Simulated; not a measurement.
# In4Ni2S7Zn, r2SCAN: a self-consistent calculation at fixed positions

Program: an electronic-structure code (development build), plane waves with its own PAW datasets. The cell is a crystal's, with a point defect. It was generated, and needn't be a real material.

## Input

Lengths are in Å, energies in eV and positions fractional. Keys for the starting density, mixing and convergence are left out.

```yaml
crystal:
  lattice:
    - [-0.099937, 5.208706, 5.264943]
    - [5.379126, -0.124622, 5.289628]
    - [5.318, 5.172265, -0.063496]
  atoms:
    - { symbol: In, position: [0.615961, 0.632357, 0.626182] }
    - { symbol: In, position: [0.134906, 0.617366, 0.639578] }
    - { symbol: In, position: [0.604347, 0.633836, 0.122154] }
    - { symbol: In, position: [0.637451, 0.132762, 0.616091] }
    - { symbol: Ni, position: [0.000465, 0.000358, 0.009494] }
    - { symbol: Ni, position: [0.259968, 0.231618, 0.26746] }
    - { symbol: S, position: [0.387219, 0.388466, 0.366712] }
    - { symbol: S, position: [0.408466, 0.865306, 0.861318] }
    - { symbol: S, position: [0.38422, 0.384128, 0.851661] }
    - { symbol: S, position: [0.857477, 0.397638, 0.873427] }
    - { symbol: Zn, position: [0.83607, 0.394986, 0.392327] }
    - { symbol: S, position: [0.866256, 0.8731, 0.876075] }
    - { symbol: S, position: [0.375902, 0.83974, 0.383154] }
    - { symbol: S, position: [0.873347, 0.870289, 0.399443] }
kpoints:
  mp_grid: { grid: [3, 3, 3], shift: [0.0, 0.0, 0.5] }
magnetization:
  spin_polarized: false
scf:
  occupations: { method: gaussian, width: 0.0201 }
  lower_state_search: "off"
hamiltonian:
  pseudopotentials: { kind: paw }
  xc: r2scan
basis:
  ecutwfc: 500
```

## Result

- Free energy: -43807.6131 eV per cell, -3129.1152 eV per atom (its zero depends on the PAW datasets)
- Energy extrapolated to zero smearing: -43807.6090 eV per cell
- Valence electrons: 142
- k-points at the start of the run: 14
- Spin: not polarised

Electrons near each atom are the smooth valence density's integral over a sphere (radii in Å: In 1.40, Ni 1.38, S 1.32, Zn 1.40). The spheres may overlap, only waves up to 11 Å⁻¹ are summed, and the values aren't ionic charges.

| Atom | Electrons |
|---|---|
| In 1 | 11.55 |
| In 2 | 11.50 |
| In 3 | 11.61 |
| In 4 | 11.51 |
| Ni 5 | 17.23 |
| Ni 6 | 17.24 |
| S 7 | 5.38 |
| S 8 | 5.43 |
| S 9 | 5.40 |
| S 10 | 5.34 |
| Zn 11 | 11.27 |
| S 12 | 5.33 |
| S 13 | 5.44 |
| S 14 | 5.35 |

Long-wave Fourier components of the smooth valence density, as its integral over the cell times exp(-iG·r), in electrons:

| h k l | d, Å | Re | Im |
|---|---|---|---|
| 0 1 0 | 6.223 | -4.22 | -1.93 |
| 1 0 0 | 6.183 | -1.02 | 5.20 |
| 0 0 1 | 6.129 | -6.54 | -3.37 |
| 1 1 1 | 6.031 | -4.71 | 2.81 |
| 0 1 1 | 5.396 | 1.15 | 4.54 |
| 1 1 0 | 5.308 | 4.59 | -6.62 |
| 1 0 1 | 5.250 | 0.73 | -4.09 |
| 1 -1 0 | 3.822 | 24.7 | -1.21 |
| 1 0 -1 | 3.799 | 24.7 | -2.11 |
| 1 2 1 | 3.770 | 35.8 | -0.66 |
| 0 1 -1 | 3.765 | 35.3 | 5.68 |
| 1 1 2 | 3.707 | 35.1 | -7.27 |
| 2 1 1 | 3.702 | 23.9 | -1.93 |
| 1 -1 -1 | 3.270 | 32.4 | 24.7 |

This state isn't known to be the ground state.
